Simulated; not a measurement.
# Pd2Si2La, r2SCANh: a self-consistent calculation at fixed positions

Program: an electronic-structure code (development build), plane waves with its own PAW datasets. The cell matches entry 1539730 of the Crystallography Open Database, at 1.006 times its volume per atom.

## Input

Lengths are in Å, energies in eV and positions fractional. Keys for the starting density, mixing and convergence are left out.

```yaml
crystal:
  lattice:
    - [0.0, 4.2874, 0.0]
    - [4.2874, 0.0, 0.0]
    - [2.1437, 2.1437, -4.959717]
  atoms:
    - { symbol: Pd, position: [0.75, 0.25, 0.5], spin: 1.0 }
    - { symbol: Pd, position: [0.25, 0.75, 0.5], spin: 1.0 }
    - { symbol: Si, position: [0.375, 0.375, 0.25] }
    - { symbol: Si, position: [0.625, 0.625, 0.75] }
    - { symbol: La, position: [0.0, 0.0, 0.0] }
kpoints:
  mp_grid: { grid: [3, 3, 2], shift: [0, 0, 0] }
magnetization:
  spin_polarized: true
scf:
  occupations: { method: fermi_dirac }
hamiltonian:
  pseudopotentials: { kind: paw }
  xc: r2scanh
basis:
  ecutwfc: 500
```

## Result

The hybrid ran on the mesh above. Its free energy and density were then corrected to a 5×5×4 mesh, by adding the change that an r2SCAN run showed between the two meshes.

- Free energy: -21518.1279 eV per cell, -4303.6256 eV per atom (its zero depends on the PAW datasets)
- Valence electrons: 55
- k-points at the start of the run: 8
- Spin: collinear, with every site's spin moment under 0.01 μB

Electrons near each atom are the smooth valence density's integral over a sphere (radii in Å: Pd 1.40, Si 1.40, La 1.40). The spheres may overlap, only waves up to 11 Å⁻¹ are summed, and the values aren't ionic charges.

| Atom | Electrons |
|---|---|
| Pd 1 | 17.57 |
| Pd 2 | 17.57 |
| Si 3 | 3.57 |
| Si 4 | 3.57 |
| La 5 | 8.17 |

Long-wave Fourier components of the smooth valence density, as its integral over the cell times exp(-iG·r), in electrons:

| h k l | d, Å | Re | Im |
|---|---|---|---|
| 0 0 1 | 4.960 | -23.1 | 0.00 |
| 0 1 0 | 3.936 | 3.08 | 0.00 |
| 0 1 1 | 3.936 | 3.08 | 0.00 |
| 1 0 0 | 3.936 | 3.08 | 0.00 |
| 1 0 1 | 3.936 | 3.08 | 0.00 |
| 1 1 1 | 3.032 | -17.4 | 0.00 |
| 1 -1 0 | 3.032 | -17.4 | 0.00 |
| 0 1 2 | 2.618 | 3.91 | 0.00 |
| 0 1 -1 | 2.618 | 3.91 | 0.00 |
| 1 0 2 | 2.618 | 3.91 | 0.00 |
| 1 0 -1 | 2.618 | 3.91 | 0.00 |
| 1 1 0 | 2.587 | 23.4 | 0.00 |
| 1 1 2 | 2.587 | 23.4 | 0.00 |
| 1 -1 1 | 2.587 | 23.4 | 0.00 |

This state isn't known to be the ground state.
